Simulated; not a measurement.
# Tm2N2AlRu, r2SCAN: a self-consistent calculation at fixed positions

Program: an electronic-structure code (development build), plane waves with its own PAW datasets. The cell is a stack of two films. It was generated, and needn't be a real material.

## Input

Lengths are in Å, energies in eV and positions fractional. Keys for the starting density, mixing and convergence are left out.

```yaml
crystal:
  lattice:
    - [3.258745, 0.032259, -0.03997]
    - [-0.900372, -3.02428, -0.026297]
    - [-0.115002, 0.111084, 9.008903]
  atoms:
    - { symbol: Tm, position: [0.929378, 0.686216, 0.086885], spin: 2.0 }
    - { symbol: Tm, position: [0.20172, 0.365022, 0.363578], spin: 2.0 }
    - { symbol: "N", position: [0.559078, 0.965362, 0.259315] }
    - { symbol: "N", position: [0.990162, 0.71346, 0.552731] }
    - { symbol: Al, position: [0.658875, 0.946826, 0.866675] }
    - { symbol: Ru, position: [0.160933, 0.301658, 0.725083], spin: 2.0 }
kpoints:
  mp_grid: { grid: [6, 6, 2], shift: [0.0, 0.5, 0.5] }
magnetization:
  spin_polarized: true
scf:
  occupations: { method: fermi_dirac }
hamiltonian:
  pseudopotentials: { kind: paw }
  xc: r2scan
basis:
  ecutwfc: 500
```

## Result

- Free energy: -33047.3066 eV per cell, -5507.8844 eV per atom (its zero depends on the PAW datasets)
- Energy extrapolated to zero smearing: -33047.2362 eV per cell
- Valence electrons: 75
- k-points at the start of the run: 36
- Spin: collinear
- Total spin moment of the cell: about 3.1 μB

Electrons near each atom are the smooth valence density's integral over a sphere (radii in Å: Tm 1.40, N 1.02, Al 1.40, Ru 1.40). The spheres may overlap, only waves up to 11 Å⁻¹ are summed, and the values aren't ionic charges. The spin moments are the program's own, from other spheres that don't overlap.

| Atom | Electrons | Spin moment, μB |
|---|---|---|
| Tm 1 | 21.17 | 1.61 |
| Tm 2 | 21.22 | 1.84 |
| N 3 | 5.02 | 0.01 |
| N 4 | 4.63 | -0.12 |
| Al 5 | 2.93 | 0.00 |
| Ru 6 | 15.17 | -0.16 |

Long-wave Fourier components of the smooth valence density, as its integral over the cell times exp(-iG·r), in electrons:

| h k l | d, Å | Re | Im |
|---|---|---|---|
| 0 0 1 | 9.005 | -1.13 | -14.2 |
| 0 0 2 | 4.502 | -7.06 | -2.52 |
| 1 0 0 | 3.113 | 24.3 | -14.6 |
| 0 1 0 | 3.014 | -16.3 | -2.18 |
| 0 0 3 | 3.002 | 14.7 | -26.1 |
| 1 0 -1 | 2.971 | 4.06 | 18.5 |
| 1 0 1 | 2.914 | 6.08 | 14.8 |
| 0 1 -1 | 2.880 | -4.19 | 13.3 |
| 0 1 1 | 2.837 | 9.68 | 22.2 |
| 1 0 -2 | 2.599 | -10.4 | 21.3 |
| 1 -1 0 | 2.579 | 10.0 | 3.47 |
| 0 1 -2 | 2.534 | -23.4 | 19.1 |
| 1 0 2 | 2.524 | 22.6 | -0.20 |
| 1 -1 -1 | 2.482 | -2.43 | -19.4 |

This state isn't known to be the ground state. An open f shell has many self-consistent states, and a run often ends in a higher one.
